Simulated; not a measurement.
# Al6Ga2In2, PBE: a self-consistent calculation at fixed positions

Program: an electronic-structure code (development build), plane waves with its own PAW datasets. The cell is a known structure type with other elements put in, at an estimated volume. It was generated, and needn't be a real material.

## Input

Lengths are in Å, energies in eV and positions fractional. Keys for the starting density, mixing and convergence are left out.

```yaml
crystal:
  lattice:
    - [1.82538, 3.161647, 0.0]
    - [-1.82538, 3.161647, 0.0]
    - [0.0, 0.0, 13.278399]
  atoms:
    - { symbol: Al, position: [0.3333, 0.3334, 0.0861] }
    - { symbol: Al, position: [0.6666, 0.6667, 0.5861] }
    - { symbol: Al, position: [0.3333, 0.3334, 0.4139] }
    - { symbol: Al, position: [0.6667, 0.6667, 0.9139] }
    - { symbol: Al, position: [0.0, 0.0, 0.25] }
    - { symbol: Al, position: [0.0, 0.0, 0.75] }
    - { symbol: Ga, position: [0.3333, 0.3334, 0.25] }
    - { symbol: Ga, position: [0.6666, 0.6667, 0.75] }
    - { symbol: In, position: [0.0, 0.0, 0.0] }
    - { symbol: In, position: [0.0, 0.0, 0.5] }
kpoints:
  mp_grid: { grid: [6, 6, 2], shift: [0.0, 0.0, 0.0] }
magnetization:
  spin_polarized: false
scf:
  occupations: { method: fermi_dirac }
  lower_state_search: "off"
hamiltonian:
  pseudopotentials: { kind: paw }
  xc: pbe
basis:
  ecutwfc: 420
```

## Result

- Free energy: -21971.7605 eV per cell, -2197.1760 eV per atom (its zero depends on the PAW datasets)
- Energy extrapolated to zero smearing: -21971.7182 eV per cell
- Valence electrons: 70
- k-points at the start of the run: 40
- Spin: not polarised

Electrons near each atom are the smooth valence density's integral over a sphere (radii in Å: Al 1.40, Ga 1.40, In 1.40). The spheres may overlap, only waves up to 11 Å⁻¹ are summed, and the values aren't ionic charges.

| Atom | Electrons |
|---|---|
| Al 1 | 2.76 |
| Al 2 | 2.76 |
| Al 3 | 2.76 |
| Al 4 | 2.76 |
| Al 5 | 3.00 |
| Al 6 | 3.00 |
| Ga 7 | 13.33 |
| Ga 8 | 13.33 |
| In 9 | 12.36 |
| In 10 | 12.36 |

Long-wave Fourier components of the smooth valence density, as its integral over the cell times exp(-iG·r), in electrons:

| h k l | d, Å | Re | Im |
|---|---|---|---|
| 0 0 2 | 6.639 | -1.35 | 0.00 |
| 0 0 4 | 3.320 | 35.9 | 0.00 |
| 0 1 0 | 3.162 | 6.39 | 0.00 |
| 1 0 0 | 3.162 | 6.39 | 0.00 |
| 1 1 0 | 3.162 | 6.39 | 0.00 |
| 0 1 1 | 3.076 | -17.1 | 0.01 |
| 0 1 -1 | 3.076 | 17.1 | -0.01 |
| 1 0 1 | 3.076 | -17.1 | -0.01 |
| 1 0 -1 | 3.076 | 17.1 | 0.01 |
| 1 1 1 | 3.076 | 17.1 | 0.00 |
| 1 1 -1 | 3.076 | -17.1 | 0.00 |
| 0 1 2 | 2.854 | 22.2 | 0.00 |
| 0 1 -2 | 2.854 | 22.2 | 0.00 |
| 1 0 2 | 2.854 | 22.2 | 0.00 |

This state isn't known to be the ground state.
